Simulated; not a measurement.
# F4K4Na4, r2SCAN: a self-consistent calculation at fixed positions

Program: an electronic-structure code (development build), plane waves with its own PAW datasets. The cell is a known structure type with other elements put in, then strained and with its atoms displaced. It was generated, and needn't be a real material.

## Input

Lengths are in Å, energies in eV and positions fractional. Keys for the starting density, mixing and convergence are left out.

```yaml
crystal:
  lattice:
    - [7.221119, -0.100829, 0.047712]
    - [-0.060751, 4.644968, 0.008523]
    - [0.051878, 0.015382, 8.174413]
  atoms:
    - { symbol: F, position: [0.265548, 0.268681, 0.889841] }
    - { symbol: F, position: [0.220441, 0.732253, 0.402933] }
    - { symbol: F, position: [0.790392, 0.226205, 0.604691] }
    - { symbol: F, position: [0.706931, 0.73992, 0.113692] }
    - { symbol: K, position: [0.004425, 0.246353, 0.203153] }
    - { symbol: K, position: [0.452754, 0.765491, 0.686942] }
    - { symbol: K, position: [0.489222, 0.261233, 0.304209] }
    - { symbol: K, position: [0.006341, 0.733841, 0.787091] }
    - { symbol: Na, position: [0.13233, 0.237142, 0.566958] }
    - { symbol: Na, position: [0.351839, 0.706765, 0.080307] }
    - { symbol: Na, position: [0.656292, 0.219591, 0.915262] }
    - { symbol: Na, position: [0.857856, 0.758505, 0.422204] }
kpoints:
  mp_grid: { grid: [3, 4, 3], shift: [0.0, 0.5, 0.5] }
magnetization:
  spin_polarized: false
scf:
  occupations: { method: fermi_dirac, width: 0.0164 }
  lower_state_search: "off"
hamiltonian:
  pseudopotentials: { kind: paw }
  xc: r2scan
basis:
  ecutwfc: 500
```

## Result

- Free energy: -15367.3586 eV per cell, -1280.6132 eV per atom (its zero depends on the PAW datasets)
- Energy extrapolated to zero smearing: -15367.3561 eV per cell
- Valence electrons: 100
- k-points at the start of the run: 18
- Spin: not polarised

Electrons near each atom are the smooth valence density's integral over a sphere (radii in Å: F 0.96, K 1.40, Na 1.40). The spheres may overlap, only waves up to 11 Å⁻¹ are summed, and the values aren't ionic charges.

| Atom | Electrons |
|---|---|
| F 1 | 6.65 |
| F 2 | 6.66 |
| F 3 | 6.65 |
| F 4 | 6.65 |
| K 5 | 7.85 |
| K 6 | 7.85 |
| K 7 | 7.84 |
| K 8 | 7.84 |
| Na 9 | 8.29 |
| Na 10 | 8.26 |
| Na 11 | 8.23 |
| Na 12 | 8.25 |

Long-wave Fourier components of the smooth valence density, as its integral over the cell times exp(-iG·r), in electrons:

| h k l | d, Å | Re | Im |
|---|---|---|---|
| 0 0 1 | 8.174 | -2.64 | -0.19 |
| 1 0 0 | 7.219 | 2.03 | -3.06 |
| 1 0 1 | 5.446 | -11.4 | 2.31 |
| 1 0 -1 | 5.376 | -13.7 | -0.63 |
| 0 1 0 | 4.644 | -0.83 | -0.10 |
| 0 0 2 | 4.087 | 2.47 | -0.62 |
| 0 1 1 | 4.045 | 2.96 | 1.96 |
| 0 1 -1 | 4.031 | -8.20 | -3.39 |
| 1 -1 0 | 3.954 | -1.13 | 6.12 |
| 1 1 0 | 3.858 | 2.52 | 2.58 |
| 2 0 0 | 3.609 | -6.94 | 2.13 |
| 1 0 2 | 3.576 | 3.89 | 0.94 |
| 1 -1 1 | 3.565 | -0.48 | -3.48 |
| 1 -1 -1 | 3.554 | -0.81 | 7.35 |

This state isn't known to be the ground state.
